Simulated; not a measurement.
# F6Mo2, a composed functional: a self-consistent calculation at fixed positions

Program: an electronic-structure code (development build), plane waves with its own PAW datasets. The cell matches entry 4124659 of the Crystallography Open Database, at 0.962 times its volume per atom.

## Input

Lengths are in Å, energies in eV and positions fractional. Keys for the starting density, mixing and convergence are left out.

```yaml
crystal:
  lattice:
    - [5.5933858, 0.0, 0.0]
    - [3.23058998, 4.56610215, 0.0]
    - [3.23058998, 1.6717175, 4.24907781]
  atoms:
    - { symbol: F, position: [0.88, 0.62, 0.25] }
    - { symbol: F, position: [0.25, 0.88, 0.62] }
    - { symbol: F, position: [0.62, 0.25, 0.88] }
    - { symbol: F, position: [0.12, 0.38, 0.75] }
    - { symbol: F, position: [0.75, 0.12, 0.38] }
    - { symbol: F, position: [0.38, 0.75, 0.12] }
    - { symbol: Mo, position: [0.0, 0.0, 0.0] }
    - { symbol: Mo, position: [0.5, 0.5, 0.5] }
kpoints:
  mp_grid: { grid: [4, 4, 4], shift: [0.0, 0.0, 0.0] }
magnetization:
  spin_polarized: false
scf:
  occupations: { method: fermi_dirac }
  lower_state_search: "off"
hamiltonian:
  pseudopotentials: { kind: paw }
  xc: { exchange: rpw86, correlation: pbe }
basis:
  ecutwfc: 420
```

## Result

- Free energy: -14885.4281 eV per cell, -1860.6785 eV per atom (its zero depends on the PAW datasets)
- Energy extrapolated to zero smearing: -14885.2591 eV per cell
- Valence electrons: 70
- k-points at the start of the run: 13
- Spin: not polarised

Electrons near each atom are the smooth valence density's integral over a sphere (radii in Å: F 0.96, Mo 1.40). The spheres may overlap, only waves up to 11 Å⁻¹ are summed, and the values aren't ionic charges.

| Atom | Electrons |
|---|---|
| F 1 | 6.76 |
| F 2 | 6.76 |
| F 3 | 6.76 |
| F 4 | 6.76 |
| F 5 | 6.76 |
| F 6 | 6.76 |
| Mo 7 | 12.95 |
| Mo 8 | 12.95 |

Long-wave Fourier components of the smooth valence density, as its integral over the cell times exp(-iG·r), in electrons:

| h k l | d, Å | Re | Im |
|---|---|---|---|
| 0 1 1 | 3.774 | 22.8 | 0.00 |
| 1 0 1 | 3.774 | 22.8 | 0.00 |
| 1 1 0 | 3.774 | 22.8 | 0.00 |
| 1 1 2 | 2.778 | 10.3 | 0.00 |
| 1 2 1 | 2.778 | 10.3 | 0.00 |
| 2 1 1 | 2.778 | 10.3 | 0.00 |
| 1 0 -1 | 2.571 | -1.25 | 0.00 |
| 0 1 -1 | 2.571 | -1.25 | 0.00 |
| 1 -1 0 | 2.571 | -1.25 | 0.00 |
| 2 2 2 | 2.370 | -16.3 | 0.00 |
| 0 1 2 | 2.260 | 22.0 | 0.00 |
| 1 0 2 | 2.260 | -22.0 | 0.00 |
| 2 0 1 | 2.260 | 22.0 | 0.00 |
| 2 1 0 | 2.260 | -22.0 | 0.00 |

This state isn't known to be the ground state.
